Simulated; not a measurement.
# Fe2C2O6, PBEsol +U: a self-consistent calculation at fixed positions

Program: an electronic-structure code (development build), plane waves with its own PAW datasets. The cell matches entry 9015324 of the Crystallography Open Database, at 1.044 times its volume per atom.

## Input

Lengths are in Å, energies in eV and positions fractional. Keys for the starting density, mixing and convergence are left out.

```yaml
crystal:
  lattice:
    - [2.36589738, 1.36595065, 5.12949277]
    - [-2.36589738, 1.36595065, 5.12949277]
    - [0.0, -2.73190129, 5.12949277]
  atoms:
    - { symbol: Fe, position: [0.0, 0.0, 0.0], spin: 4.0 }
    - { symbol: Fe, position: [0.5, 0.5, 0.5], spin: -4.0 }
    - { symbol: C, position: [0.25, 0.25, 0.25], spin: 0.0 }
    - { symbol: C, position: [0.75, 0.75, 0.75], spin: 0.0 }
    - { symbol: O, position: [0.523, 0.977, 0.25], spin: 0.0 }
    - { symbol: O, position: [0.25, 0.523, 0.977], spin: 0.0 }
    - { symbol: O, position: [0.977, 0.25, 0.523], spin: 0.0 }
    - { symbol: O, position: [0.477, 0.023, 0.75], spin: 0.0 }
    - { symbol: O, position: [0.75, 0.477, 0.023], spin: 0.0 }
    - { symbol: O, position: [0.023, 0.75, 0.477], spin: 0.0 }
kpoints:
  mp_grid: { grid: [5, 5, 5], shift: [0.0, 0.0, 0.0] }
magnetization:
  spin_polarized: true
scf:
  occupations: { method: fermi_dirac }
hamiltonian:
  pseudopotentials: { kind: paw }
  xc: pbesol
  hubbard:
    projectors: all-electron-ortho-atomic
    sites: [{ species: Fe, l: d, u: 3.54, j: 0.56 }]
basis:
  ecutwfc: 420
```

## Result

- Free energy: -12751.7550 eV per cell, -1275.1755 eV per atom (its zero depends on the PAW datasets)
- Energy extrapolated to zero smearing: -12751.7550 eV per cell
- Valence electrons: 76
- k-points at the start of the run: 63 (the crystal's symmetry wasn't imposed)
- Spin: collinear
- Total spin moment of the cell: about 0.0 μB

Electrons near each atom are the smooth valence density's integral over a sphere (radii in Å: Fe 1.40, C 1.06, O 0.95). The spheres may overlap, only waves up to 11 Å⁻¹ are summed, and the values aren't ionic charges. The spin moments are the program's own, from other spheres that don't overlap.

| Atom | Electrons | Spin moment, μB |
|---|---|---|
| Fe 1 | 15.22 | 3.46 |
| Fe 2 | 15.22 | -3.46 |
| C 3 | 5.89 | 0.00 |
| C 4 | 5.89 | 0.00 |
| O 5 | 5.95 | 0.00 |
| O 6 | 5.95 | 0.00 |
| O 7 | 5.95 | 0.00 |
| O 8 | 5.95 | 0.00 |
| O 9 | 5.95 | 0.00 |
| O 10 | 5.95 | 0.00 |

Long-wave Fourier components of the smooth valence density, as its integral over the cell times exp(-iG·r), in electrons:

| h k l | d, Å | Re | Im |
|---|---|---|---|
| 1 0 0 | 3.960 | -0.03 | 0.00 |
| 0 1 0 | 3.960 | 0.03 | 0.00 |
| 1 0 1 | 3.617 | 12.9 | 0.00 |
| 0 1 1 | 3.617 | 12.9 | 0.00 |
| 1 1 0 | 3.617 | 13.0 | 0.00 |
| 2 1 1 | 2.805 | 31.5 | 0.00 |
| 1 2 1 | 2.805 | 31.5 | 0.00 |
| 1 1 2 | 2.805 | 31.3 | 0.00 |
| 2 2 2 | 2.565 | -6.47 | 0.00 |
| 2 1 2 | 2.461 | -0.05 | 0.00 |
| 1 2 2 | 2.461 | 0.05 | 0.00 |
| 1 -1 0 | 2.366 | 13.0 | 0.00 |
| 0 1 -1 | 2.366 | 13.1 | 0.00 |
| 1 0 -1 | 2.366 | 13.1 | 0.00 |

This state isn't known to be the ground state.
